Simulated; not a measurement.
# Au2La2Ca4, r2SCAN +U: a self-consistent calculation at fixed positions

Program: an electronic-structure code (development build), plane waves with its own PAW datasets. The cell is a known structure type with other elements put in, at an estimated volume. It was generated, and needn't be a real material.

## Input

Lengths are in Å, energies in eV and positions fractional. Keys for the starting density, mixing and convergence are left out.

```yaml
crystal:
  lattice:
    - [4.838314, 0.0, 0.0]
    - [2.419157, -5.682106, 0.0]
    - [0.0, 0.0, -8.667283]
  atoms:
    - { symbol: Au, position: [0.77164, 0.45672, 0.75] }
    - { symbol: Au, position: [0.22836, 0.54328, 0.25] }
    - { symbol: La, position: [0.05961, 0.88078, 0.75] }
    - { symbol: La, position: [0.94039, 0.11922, 0.25] }
    - { symbol: Ca, position: [0.35019, 0.29962, 0.9447] }
    - { symbol: Ca, position: [0.64981, 0.70038, 0.4447] }
    - { symbol: Ca, position: [0.64981, 0.70038, 0.0553] }
    - { symbol: Ca, position: [0.35019, 0.29962, 0.5553] }
kpoints:
  mp_grid: { grid: [4, 3, 2], shift: [0.5, 0.5, 0.0] }
magnetization:
  spin_polarized: false
scf:
  occupations: { method: fermi_dirac, width: 0.1466 }
  lower_state_search: "off"
hamiltonian:
  pseudopotentials: { kind: paw }
  xc: r2scan
  hubbard:
    projectors: all-electron-ortho-atomic
    sites: [{ species: La, l: f, u_eff: 5.11 }]
basis:
  ecutwfc: 500
```

## Result

- Free energy: -46145.8909 eV per cell, -5768.2364 eV per atom (its zero depends on the PAW datasets)
- Energy extrapolated to zero smearing: -46145.5811 eV per cell
- Valence electrons: 100
- k-points at the start of the run: 12
- Spin: not polarised

Electrons near each atom are the smooth valence density's integral over a sphere (radii in Å: Au 1.40, La 1.40, Ca 1.40). The spheres may overlap, only waves up to 11 Å⁻¹ are summed, and the values aren't ionic charges.

| Atom | Electrons |
|---|---|
| Au 1 | 17.92 |
| Au 2 | 17.92 |
| La 3 | 8.14 |
| La 4 | 8.14 |
| Ca 5 | 8.49 |
| Ca 6 | 8.49 |
| Ca 7 | 8.49 |
| Ca 8 | 8.49 |

Eigenvalues of the Hubbard occupation matrices (for one spin):

- La 3 4f: 0.00 0.00 0.00 0.00 0.00 0.00 0.01
- La 4 4f: 0.00 0.00 0.00 0.00 0.00 0.00 0.01

Long-wave Fourier components of the smooth valence density, as its integral over the cell times exp(-iG·r), in electrons:

| h k l | d, Å | Re | Im |
|---|---|---|---|
| 0 1 0 | 5.682 | -30.2 | 0.00 |
| 0 1 1 | 4.752 | 8.70 | 0.00 |
| 0 1 -1 | 4.752 | -8.70 | 0.00 |
| 1 0 0 | 4.452 | -0.79 | 0.00 |
| 1 1 0 | 4.452 | -0.80 | 0.00 |
| 0 0 2 | 4.334 | -20.8 | 0.00 |
| 1 0 1 | 3.960 | -16.7 | 0.00 |
| 1 0 -1 | 3.960 | 16.7 | 0.00 |
| 1 1 1 | 3.960 | 16.7 | 0.00 |
| 1 1 -1 | 3.960 | -16.7 | 0.00 |
| 0 1 2 | 3.446 | 12.4 | 0.00 |
| 0 1 -2 | 3.446 | 12.4 | 0.00 |
| 1 0 2 | 3.105 | -21.2 | 0.00 |
| 1 0 -2 | 3.105 | -21.2 | 0.00 |

This state isn't known to be the ground state.
